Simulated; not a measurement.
# Sn3Ir3Lu3, r2SCAN: a self-consistent calculation at fixed positions

Program: an electronic-structure code (development build), plane waves with its own PAW datasets. The cell is a crystal's, with a point defect. It was generated, and needn't be a real material.

## Input

Lengths are in Å, energies in eV and positions fractional. Keys for the starting density, mixing and convergence are left out.

```yaml
crystal:
  lattice:
    - [3.716664, 6.431742, 0.034414]
    - [-3.760672, 6.45715, 0.01198]
    - [0.011212, 0.013387, 3.728041]
  atoms:
    - { symbol: Sn, position: [0.740019, 0.260446, 0.573593] }
    - { symbol: Ir, position: [0.24958, 0.011356, 0.487208] }
    - { symbol: Sn, position: [0.008245, 0.723835, 0.489602] }
    - { symbol: Sn, position: [0.003623, 0.006159, 0.965542] }
    - { symbol: Lu, position: [0.410064, 0.583225, 0.006593] }
    - { symbol: Lu, position: [0.617385, 0.976164, 0.972077] }
    - { symbol: Lu, position: [0.983084, 0.41751, 0.972357] }
    - { symbol: Ir, position: [0.305006, 0.348418, 0.5568] }
    - { symbol: Ir, position: [0.693256, 0.633292, 0.47616] }
kpoints:
  mp_grid: { grid: [3, 3, 5], shift: [0.0, 0.5, 0.5] }
magnetization:
  spin_polarized: false
scf:
  occupations: { method: fermi_dirac }
  lower_state_search: "off"
hamiltonian:
  pseudopotentials: { kind: paw }
  xc: r2scan
basis:
  ecutwfc: 500
```

## Result

- Free energy: -98195.9123 eV per cell, -10910.6569 eV per atom (its zero depends on the PAW datasets)
- Energy extrapolated to zero smearing: -98195.8370 eV per cell
- Valence electrons: 168
- k-points at the start of the run: 23
- Spin: not polarised

Electrons near each atom are the smooth valence density's integral over a sphere (radii in Å: Sn 1.40, Ir 1.40, Lu 1.40). The spheres may overlap, only waves up to 11 Å⁻¹ are summed, and the values aren't ionic charges.

| Atom | Electrons |
|---|---|
| Sn 1 | 12.65 |
| Ir 2 | 15.93 |
| Sn 3 | 12.60 |
| Sn 4 | 12.82 |
| Lu 5 | 22.93 |
| Lu 6 | 22.86 |
| Lu 7 | 23.16 |
| Ir 8 | 16.10 |
| Ir 9 | 16.17 |

Long-wave Fourier components of the smooth valence density, as its integral over the cell times exp(-iG·r), in electrons:

| h k l | d, Å | Re | Im |
|---|---|---|---|
| 0 1 0 | 6.487 | -11.4 | 0.69 |
| 1 0 0 | 6.448 | -0.12 | 1.57 |
| 1 1 0 | 6.444 | -8.30 | -4.50 |
| 1 -1 0 | 3.739 | 0.89 | 16.0 |
| 1 2 0 | 3.736 | -4.69 | 12.3 |
| 0 0 1 | 3.728 | 13.0 | 13.1 |
| 2 1 0 | 3.714 | -5.45 | -21.6 |
| 0 2 0 | 3.243 | 33.3 | 0.88 |
| 1 0 1 | 3.240 | -5.71 | 8.58 |
| 1 1 1 | 3.237 | -2.73 | 1.50 |
| 0 1 -1 | 3.234 | -10.9 | 1.98 |
| 0 1 1 | 3.230 | 9.49 | 3.49 |
| 2 0 0 | 3.224 | 8.28 | -0.37 |
| 2 2 0 | 3.222 | 18.6 | -0.72 |

This state isn't known to be the ground state.
